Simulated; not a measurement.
# As2Mn2N7, a composed functional: a self-consistent calculation at fixed positions

Program: an electronic-structure code (development build), plane waves with its own PAW datasets. The cell is disordered. It was generated, and needn't be a real material.

## Input

Lengths are in Å, energies in eV and positions fractional. Keys for the starting density, mixing and convergence are left out.

```yaml
crystal:
  lattice:
    - [6.3106, -0.438287, -0.065741]
    - [-0.195777, 5.115629, -0.841454]
    - [-1.029013, -0.353638, 5.093786]
  atoms:
    - { symbol: As, position: [0.072299, 0.136974, 0.924477] }
    - { symbol: As, position: [0.760641, 0.34866, 0.5221] }
    - { symbol: Mn, position: [0.626562, 0.98048, 0.918634] }
    - { symbol: Mn, position: [0.202178, 0.635848, 0.86666] }
    - { symbol: "N", position: [0.982713, 0.893199, 0.244866] }
    - { symbol: "N", position: [0.016709, 0.504797, 0.273962] }
    - { symbol: "N", position: [0.704776, 0.494322, 0.98026] }
    - { symbol: "N", position: [0.459376, 0.973196, 0.34148] }
    - { symbol: "N", position: [0.445345, 0.367011, 0.140404] }
    - { symbol: "N", position: [0.403265, 0.627694, 0.484121] }
    - { symbol: "N", position: [0.737318, 0.792849, 0.436205] }
kpoints:
  mp_grid: { grid: [3, 4, 4], shift: [0.0, 0.0, 0.0] }
magnetization:
  spin_polarized: false
scf:
  occupations: { method: gaussian, width: 0.0838 }
  lower_state_search: "off"
hamiltonian:
  pseudopotentials: { kind: paw }
  xc: { exchange: { rpbe: 0.74, slater: 0.26 }, correlation: lda }
basis:
  ecutwfc: 420
```

## Result

- Free energy: -20227.3136 eV per cell, -1838.8467 eV per atom (its zero depends on the PAW datasets)
- Energy extrapolated to zero smearing: -20227.2830 eV per cell
- Valence electrons: 95
- k-points at the start of the run: 26
- Spin: not polarised

Electrons near each atom are the smooth valence density's integral over a sphere (radii in Å: As 1.40, Mn 1.40, N 1.02). The spheres may overlap, only waves up to 11 Å⁻¹ are summed, and the values aren't ionic charges.

| Atom | Electrons |
|---|---|
| As 1 | 13.67 |
| As 2 | 13.52 |
| Mn 3 | 13.76 |
| Mn 4 | 13.82 |
| N 5 | 4.26 |
| N 6 | 4.28 |
| N 7 | 4.28 |
| N 8 | 4.26 |
| N 9 | 4.32 |
| N 10 | 4.24 |
| N 11 | 4.27 |

Long-wave Fourier components of the smooth valence density, as its integral over the cell times exp(-iG·r), in electrons:

| h k l | d, Å | Re | Im |
|---|---|---|---|
| 1 0 0 | 6.120 | 2.44 | 7.71 |
| 0 1 0 | 5.002 | -0.47 | -1.18 |
| 0 0 1 | 4.944 | 14.4 | 6.30 |
| 1 0 -1 | 4.374 | 1.33 | -16.5 |
| 1 -1 0 | 4.206 | -13.2 | 10.3 |
| 0 1 -1 | 4.048 | 12.6 | -1.22 |
| 1 1 0 | 3.608 | 6.59 | 0.51 |
| 1 1 -1 | 3.481 | -5.60 | 3.09 |
| 1 0 1 | 3.472 | 8.56 | -11.1 |
| 1 -1 1 | 3.281 | -3.83 | 3.18 |
| 0 1 1 | 3.151 | 12.2 | 1.74 |
| 1 -1 -1 | 3.132 | 16.8 | 18.0 |
| 2 0 0 | 3.060 | -5.63 | -18.4 |
| 2 0 -1 | 2.923 | -7.83 | -9.90 |

This state isn't known to be the ground state.
